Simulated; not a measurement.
# O4Dy2H2, r2SCAN: a self-consistent calculation at fixed positions

Program: an electronic-structure code (development build), plane waves with its own PAW datasets. The cell is a known structure type with other elements put in, at an estimated volume. It was generated, and needn't be a real material.

## Input

Lengths are in Å, energies in eV and positions fractional. Keys for the starting density, mixing and convergence are left out.

```yaml
crystal:
  lattice:
    - [5.94181129, 0.0, 0.0]
    - [0.0, 3.62379631, 0.0]
    - [-1.42856537, 0.0, 4.07933158]
  atoms:
    - { symbol: O, position: [0.571, 0.75, 0.755] }
    - { symbol: O, position: [0.429, 0.25, 0.245] }
    - { symbol: Dy, position: [0.1918, 0.75, 0.331] }
    - { symbol: Dy, position: [0.8082, 0.25, 0.669] }
    - { symbol: O, position: [0.058, 0.75, 0.771] }
    - { symbol: O, position: [0.942, 0.25, 0.229] }
    - { symbol: H, position: [0.582, 0.75, 0.988] }
    - { symbol: H, position: [0.418, 0.25, 0.012] }
kpoints:
  mp_grid: { grid: [3, 5, 5], shift: [0.0, 0.0, 0.0] }
magnetization:
  spin_polarized: false
scf:
  occupations: { method: fermi_dirac }
  lower_state_search: standard
hamiltonian:
  pseudopotentials: { kind: paw }
  xc: r2scan
basis:
  ecutwfc: 500
```

## Result

- Free energy: -23544.1137 eV per cell, -2943.0142 eV per atom (its zero depends on the PAW datasets)
- Energy extrapolated to zero smearing: -23543.8715 eV per cell
- Valence electrons: 66
- k-points at the start of the run: 24
- Spin: not polarised

Electrons near each atom are the smooth valence density's integral over a sphere (radii in Å: O 0.95, Dy 1.40, H 0.66). The spheres may overlap, only waves up to 11 Å⁻¹ are summed, and the values aren't ionic charges.

| Atom | Electrons |
|---|---|
| O 1 | 5.88 |
| O 2 | 5.88 |
| Dy 3 | 17.90 |
| Dy 4 | 17.90 |
| O 5 | 5.74 |
| O 6 | 5.74 |
| H 7 | 1.00 |
| H 8 | 1.00 |

Long-wave Fourier components of the smooth valence density, as its integral over the cell times exp(-iG·r), in electrons:

| h k l | d, Å | Re | Im |
|---|---|---|---|
| 1 0 0 | 5.608 | 11.2 | 0.00 |
| 0 0 1 | 4.079 | -11.6 | 0.00 |
| 1 0 -1 | 3.984 | 19.8 | 0.00 |
| 1 1 0 | 3.044 | 22.7 | 0.00 |
| 1 -1 0 | 3.044 | -22.7 | 0.00 |
| 1 0 1 | 2.877 | -25.0 | 0.00 |
| 2 0 0 | 2.804 | -5.34 | 0.00 |
| 2 0 -1 | 2.779 | 11.4 | 0.00 |
| 0 1 1 | 2.709 | 3.20 | 0.00 |
| 0 1 -1 | 2.709 | -3.20 | 0.00 |
| 1 1 -1 | 2.681 | -17.8 | 0.00 |
| 1 -1 -1 | 2.681 | 17.8 | 0.00 |
| 1 1 1 | 2.253 | -3.12 | 0.00 |
| 1 -1 1 | 2.253 | 3.12 | 0.00 |

This state isn't known to be the ground state.
